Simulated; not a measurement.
# PrGa, a composed functional: a self-consistent calculation at fixed positions

Program: an electronic-structure code (development build), plane waves with its own PAW datasets. The cell is a known structure type with other elements put in, then strained and with its atoms displaced. It was generated, and needn't be a real material.

## Input

Lengths are in Å, energies in eV and positions fractional. Keys for the starting density, mixing and convergence are left out.

```yaml
crystal:
  lattice:
    - [4.07156, -0.0223, -0.044759]
    - [-0.0223, 4.061385, 0.053853]
    - [-0.044759, 0.053853, 4.109679]
  atoms:
    - { symbol: Pr, position: [0.949747, 0.998852, 0.004666] }
    - { symbol: Ga, position: [0.502587, 0.49831, 0.420036] }
kpoints:
  mp_grid: { grid: [3, 3, 3], shift: [0, 0, 0] }
magnetization:
  spin_polarized: false
scf:
  occupations: { method: fermi_dirac }
hamiltonian:
  pseudopotentials: { kind: paw }
  xc:
    exchange: pbe
    correlation: pbe
    exx: { coeff: 0.189, omega: 0.25 }
basis:
  ecutwfc: 420
```

## Result

The hybrid ran on the mesh above. Its free energy and density were then corrected to a 5×5×5 mesh, by adding the change that a PBE run showed between the two meshes.

- Free energy: -10719.1212 eV per cell, -5359.5606 eV per atom (its zero depends on the PAW datasets)
- Valence electrons: 26
- k-points at the start of the run: 14
- Spin: not polarised

Electrons near each atom are the smooth valence density's integral over a sphere (radii in Å: Pr 1.40, Ga 1.40). The spheres may overlap, only waves up to 11 Å⁻¹ are summed, and the values aren't ionic charges.

| Atom | Electrons |
|---|---|
| Pr 1 | 10.23 |
| Ga 2 | 11.72 |

Long-wave Fourier components of the smooth valence density, as its integral over the cell times exp(-iG·r), in electrons:

| h k l | d, Å | Re | Im |
|---|---|---|---|
| 0 0 1 | 4.108 | -1.40 | -5.35 |
| 1 0 0 | 4.071 | -3.13 | 2.61 |
| 0 1 0 | 4.060 | -2.74 | -0.05 |
| 0 1 1 | 2.926 | 13.1 | 4.25 |
| 1 0 -1 | 2.923 | 12.7 | -2.63 |
| 1 -1 0 | 2.890 | 13.8 | 1.35 |
| 1 0 1 | 2.861 | 12.7 | 5.56 |
| 1 1 0 | 2.860 | 13.6 | 1.57 |
| 0 1 -1 | 2.851 | 12.8 | -3.95 |
| 1 -1 -1 | 2.402 | -3.05 | 5.24 |
| 1 1 1 | 2.350 | -3.21 | -2.59 |
| 1 1 -1 | 2.343 | -3.17 | 5.04 |
| 1 -1 1 | 2.327 | -3.30 | -2.50 |
| 0 0 2 | 2.054 | 6.50 | 5.81 |

A later search on this cell and these settings reached a lower state, so the state above isn't the ground state.
